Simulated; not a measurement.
# HgCl2, a composed functional: a self-consistent calculation at fixed positions

Program: an electronic-structure code (development build), plane waves with its own PAW datasets. The cell is a known structure type with other elements put in, at an estimated volume. It was generated, and needn't be a real material.

## Input

Lengths are in Å, energies in eV and positions fractional. Keys for the starting density, mixing and convergence are left out.

```yaml
crystal:
  lattice:
    - [3.878837, 0.0, 0.0]
    - [-1.939419, 3.359174, 0.0]
    - [-1.939419, 1.119725, 5.863593]
  atoms:
    - { symbol: Hg, position: [0.0, 0.0, 0.0] }
    - { symbol: Cl, position: [0.25, 0.75, 0.75] }
    - { symbol: Cl, position: [0.75, 0.25, 0.25] }
kpoints:
  mp_grid: { grid: [6, 6, 3], shift: [0.0, 0.0, 0.5] }
magnetization:
  spin_polarized: false
scf:
  occupations: { method: fermi_dirac }
  lower_state_search: "off"
hamiltonian:
  pseudopotentials: { kind: paw }
  xc: { exchange: r2scan, correlation: pbesol }
basis:
  ecutwfc: 500
```

## Result

- Free energy: -16017.5114 eV per cell, -5339.1705 eV per atom (its zero depends on the PAW datasets)
- Energy extrapolated to zero smearing: -16017.5114 eV per cell
- Valence electrons: 34
- k-points at the start of the run: 34
- Spin: not polarised

Electrons near each atom are the smooth valence density's integral over a sphere (radii in Å: Hg 1.40, Cl 1.28). The spheres may overlap, only waves up to 11 Å⁻¹ are summed, and the values aren't ionic charges.

| Atom | Electrons |
|---|---|
| Hg 1 | 18.39 |
| Cl 2 | 6.21 |
| Cl 3 | 6.21 |

Long-wave Fourier components of the smooth valence density, as the integral over the cell of the density times exp(-iG·r), in electrons:

| h k l | d, Å | Re | Im |
|---|---|---|---|
| 0 0 1 | 5.864 | 17.3 | 0.00 |
| 1 0 0 | 3.300 | 13.4 | 0.00 |
| 0 1 0 | 3.300 | 13.4 | 0.00 |
| 1 -1 -1 | 3.300 | 13.4 | 0.00 |
| 0 1 1 | 3.138 | 5.48 | 0.00 |
| 1 0 -1 | 3.138 | 5.48 | 0.00 |
| 1 -1 0 | 3.138 | 5.48 | 0.00 |
| 0 0 2 | 2.932 | 5.55 | 0.00 |
| 1 0 1 | 2.670 | 17.1 | 0.00 |
| 0 1 -1 | 2.670 | 17.1 | 0.00 |
| 1 -1 -2 | 2.670 | 17.1 | 0.00 |
| 0 1 2 | 2.430 | 10.1 | 0.00 |
| 1 -1 1 | 2.430 | 10.1 | 0.00 |
| 1 0 -2 | 2.430 | 10.1 | 0.00 |

This state isn't known to be the ground state.
